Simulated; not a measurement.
# Th4Te2N4, r2SCAN: a self-consistent calculation at fixed positions

Program: an electronic-structure code (development build), plane waves with its own PAW datasets. The cell is strained, with displaced atoms. It was generated, and needn't be a real material.

## Input

Lengths are in Å, energies in eV and positions fractional. Keys for the starting density, mixing and convergence are left out.

```yaml
crystal:
  lattice:
    - [-2.118534, 1.997254, 6.418553]
    - [4.110815, 0.002464, -0.040491]
    - [0.004928, 8.188261, -0.061127]
  atoms:
    - { symbol: Th, position: [0.670664, 0.340803, 0.345798] }
    - { symbol: Th, position: [0.684633, 0.362094, 0.838729] }
    - { symbol: Th, position: [0.310335, 0.621481, 0.151944] }
    - { symbol: Th, position: [0.328935, 0.68443, 0.666877] }
    - { symbol: Te, position: [0.991587, 0.976146, 0.988537] }
    - { symbol: Te, position: [0.972655, 0.996601, 0.50136] }
    - { symbol: "N", position: [0.498491, 0.742716, 0.873802] }
    - { symbol: "N", position: [0.510531, 0.746116, 0.381878] }
    - { symbol: "N", position: [0.506511, 0.221084, 0.609043] }
    - { symbol: "N", position: [0.508977, 0.238317, 0.137366] }
kpoints:
  mp_grid: { grid: [3, 5, 3], shift: [0.0, 0.0, 0.5] }
magnetization:
  spin_polarized: false
scf:
  occupations: { method: gaussian, width: 0.0126 }
  lower_state_search: "off"
hamiltonian:
  pseudopotentials: { kind: paw }
  xc: r2scan
basis:
  ecutwfc: 500
```

## Result

- Free energy: -68526.5394 eV per cell, -6852.6539 eV per atom (its zero depends on the PAW datasets)
- Energy extrapolated to zero smearing: -68526.5394 eV per cell
- Valence electrons: 100
- k-points at the start of the run: 23
- Spin: not polarised

Electrons near each atom are the smooth valence density's integral over a sphere (radii in Å: Th 1.40, Te 1.40, N 1.02). The spheres may overlap, only waves up to 11 Å⁻¹ are summed, and the values aren't ionic charges.

| Atom | Electrons |
|---|---|
| Th 1 | 8.91 |
| Th 2 | 8.61 |
| Th 3 | 8.59 |
| Th 4 | 8.78 |
| Te 5 | 14.26 |
| Te 6 | 14.24 |
| N 7 | 5.08 |
| N 8 | 5.02 |
| N 9 | 5.15 |
| N 10 | 4.99 |

Long-wave Fourier components of the smooth valence density, as its integral over the cell times exp(-iG·r), in electrons:

| h k l | d, Å | Re | Im |
|---|---|---|---|
| 0 0 1 | 7.834 | -0.50 | 1.44 |
| 1 0 0 | 6.412 | -6.81 | 3.82 |
| 1 0 1 | 5.869 | 1.54 | -1.72 |
| 1 0 -1 | 4.377 | 1.38 | -3.49 |
| 1 -1 0 | 3.937 | 10.8 | 0.32 |
| 0 0 2 | 3.917 | 13.9 | 1.80 |
| 0 1 0 | 3.892 | 10.2 | 2.03 |
| 1 0 2 | 3.883 | 7.31 | 3.82 |
| 1 -1 1 | 3.640 | 0.87 | -2.07 |
| 0 1 1 | 3.625 | -4.27 | 3.62 |
| 1 -1 -1 | 3.406 | 1.04 | -1.03 |
| 0 1 -1 | 3.361 | 0.41 | 0.04 |
| 2 0 1 | 3.326 | -2.75 | -1.21 |
| 2 0 0 | 3.206 | 23.4 | 3.07 |

This state isn't known to be the ground state.
